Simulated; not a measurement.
# P2K4Be, PBE: a self-consistent calculation at fixed positions

Program: an electronic-structure code (development build), plane waves with its own PAW datasets. The cell is strained, with displaced atoms. It was generated, and needn't be a real material.

## Input

Lengths are in Å, energies in eV and positions fractional. Keys for the starting density, mixing and convergence are left out.

```yaml
crystal:
  lattice:
    - [5.527182, -0.032232, 0.047336]
    - [-2.791505, 4.893716, 0.118132]
    - [0.089574, -3.006262, 8.087004]
  atoms:
    - { symbol: P, position: [0.09985, 0.16664, 0.236436] }
    - { symbol: P, position: [0.929297, 0.86136, 0.772221] }
    - { symbol: K, position: [0.376432, 0.743198, 0.123616] }
    - { symbol: K, position: [0.621914, 0.242162, 0.873828] }
    - { symbol: K, position: [0.216996, 0.421452, 0.625186] }
    - { symbol: K, position: [0.786999, 0.580333, 0.372645] }
    - { symbol: Be, position: [0.01342, 0.019793, 0.000498] }
kpoints:
  mp_grid: { grid: [4, 4, 3], shift: [0.5, 0.5, 0.5] }
magnetization:
  spin_polarized: false
scf:
  occupations: { method: fermi_dirac }
  lower_state_search: "off"
hamiltonian:
  pseudopotentials: { kind: paw }
  xc: pbe
basis:
  ecutwfc: 420
```

## Result

- Free energy: -7757.8350 eV per cell, -1108.2621 eV per atom (its zero depends on the PAW datasets)
- Energy extrapolated to zero smearing: -7757.8349 eV per cell
- Valence electrons: 48
- k-points at the start of the run: 24
- Spin: not polarised

Electrons near each atom are the smooth valence density's integral over a sphere (radii in Å: P 1.39, K 1.40, Be 1.31). The spheres may overlap, only waves up to 11 Å⁻¹ are summed, and the values aren't ionic charges.

| Atom | Electrons |
|---|---|
| P 1 | 4.50 |
| P 2 | 4.54 |
| K 3 | 7.85 |
| K 4 | 7.85 |
| K 5 | 7.84 |
| K 6 | 7.84 |
| Be 7 | 2.45 |

Long-wave Fourier components of the smooth valence density, as its integral over the cell times exp(-iG·r), in electrons:

| h k l | d, Å | Re | Im |
|---|---|---|---|
| 0 0 1 | 8.170 | 2.86 | -0.03 |
| 1 -1 0 | 4.754 | 2.20 | 0.39 |
| 1 0 0 | 4.733 | 0.73 | -0.77 |
| 0 1 -1 | 4.724 | 1.83 | -0.95 |
| 0 1 0 | 4.621 | -6.49 | -0.43 |
| 1 -1 1 | 4.474 | -6.82 | -0.07 |
| 1 0 -1 | 4.389 | -6.13 | -0.14 |
| 0 0 2 | 4.085 | -5.44 | 0.35 |
| 1 0 1 | 3.853 | -7.06 | 0.02 |
| 1 -1 -1 | 3.820 | -7.00 | 0.49 |
| 0 1 -2 | 3.708 | -7.25 | -0.48 |
| 0 1 1 | 3.562 | 16.3 | 0.80 |
| 1 -1 2 | 3.418 | 15.8 | 0.12 |
| 1 0 -2 | 3.349 | 15.9 | -0.31 |

This state isn't known to be the ground state.
